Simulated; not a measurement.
# Te4Rh4LaBi2O4I, r2SCAN: a self-consistent calculation at fixed positions

Program: an electronic-structure code (development build), plane waves with its own PAW datasets. The cell is a stack of two films. It was generated, and needn't be a real material.

## Input

Lengths are in Å, energies in eV and positions fractional. Keys for the starting density, mixing and convergence are left out.

```yaml
crystal:
  lattice:
    - [4.0031, 0.003729, -0.014772]
    - [-1.002876, -3.717559, -0.001606]
    - [-0.079765, 0.030636, 21.356052]
  atoms:
    - { symbol: Te, position: [0.202492, 0.536982, 0.21607] }
    - { symbol: Te, position: [0.229445, 0.468648, 0.460559] }
    - { symbol: Te, position: [0.891493, 0.8135, 0.100138] }
    - { symbol: Te, position: [0.835264, 0.837184, 0.344745] }
    - { symbol: Rh, position: [0.499816, 0.126053, 0.134694] }
    - { symbol: Rh, position: [0.514021, 0.114464, 0.389419] }
    - { symbol: Rh, position: [0.587735, 0.144681, 0.026264] }
    - { symbol: Rh, position: [0.576808, 0.118258, 0.261754] }
    - { symbol: La, position: [0.179334, 0.658365, 0.785724] }
    - { symbol: Bi, position: [0.684727, 0.167583, 0.664577] }
    - { symbol: Bi, position: [0.670084, 0.109617, 0.922791] }
    - { symbol: O, position: [0.232666, 0.177326, 0.716364] }
    - { symbol: O, position: [0.67118, 0.645896, 0.721118] }
    - { symbol: O, position: [0.175108, 0.112798, 0.870523] }
    - { symbol: O, position: [0.706583, 0.736, 0.871842] }
    - { symbol: I, position: [0.252565, 0.572264, 0.568239] }
kpoints:
  mp_grid: { grid: [5, 5, 1], shift: [0.5, 0.0, 0.5] }
magnetization:
  spin_polarized: false
scf:
  occupations: { method: fermi_dirac, width: 0.0235 }
  lower_state_search: "off"
hamiltonian:
  pseudopotentials: { kind: paw }
  xc: r2scan
basis:
  ecutwfc: 500
```

## Result

- Free energy: -94522.6466 eV per cell, -5907.6654 eV per atom (its zero depends on the PAW datasets)
- Energy extrapolated to zero smearing: -94522.6394 eV per cell
- Valence electrons: 214
- k-points at the start of the run: 13
- Spin: not polarised

Electrons near each atom are the smooth valence density's integral over a sphere (radii in Å: Te 1.40, Rh 1.40, La 1.40, Bi 1.40, O 0.95, I 1.40). The spheres may overlap, only waves up to 11 Å⁻¹ are summed, and the values aren't ionic charges.

| Atom | Electrons |
|---|---|
| Te 1 | 14.21 |
| Te 2 | 14.45 |
| Te 3 | 14.39 |
| Te 4 | 14.67 |
| Rh 5 | 16.77 |
| Rh 6 | 16.85 |
| Rh 7 | 16.70 |
| Rh 8 | 16.51 |
| La 9 | 8.21 |
| Bi 10 | 12.79 |
| Bi 11 | 13.38 |
| O 12 | 5.74 |
| O 13 | 5.73 |
| O 14 | 5.65 |
| O 15 | 5.82 |
| I 16 | 15.40 |

Long-wave Fourier components of the smooth valence density, as its integral over the cell times exp(-iG·r), in electrons:

| h k l | d, Å | Re | Im |
|---|---|---|---|
| 0 0 1 | 21.355 | 4.11 | -27.3 |
| 0 0 2 | 10.678 | -9.74 | -3.74 |
| 0 0 3 | 7.119 | 4.87 | -10.3 |
| 0 0 4 | 5.339 | -17.7 | 7.49 |
| 0 0 5 | 4.271 | -11.6 | -2.95 |
| 1 0 0 | 3.864 | -35.7 | 8.59 |
| 1 0 -1 | 3.807 | -11.4 | 14.5 |
| 1 0 1 | 3.797 | -0.48 | 40.1 |
| 0 1 0 | 3.717 | 24.6 | -18.7 |
| 0 1 -1 | 3.663 | 32.9 | 8.96 |
| 0 1 1 | 3.660 | 25.3 | -21.8 |
| 1 0 -2 | 3.643 | 5.55 | -3.39 |
| 1 0 2 | 3.624 | -10.2 | -2.18 |
| 0 0 6 | 3.559 | -20.2 | -18.9 |

This state isn't known to be the ground state.
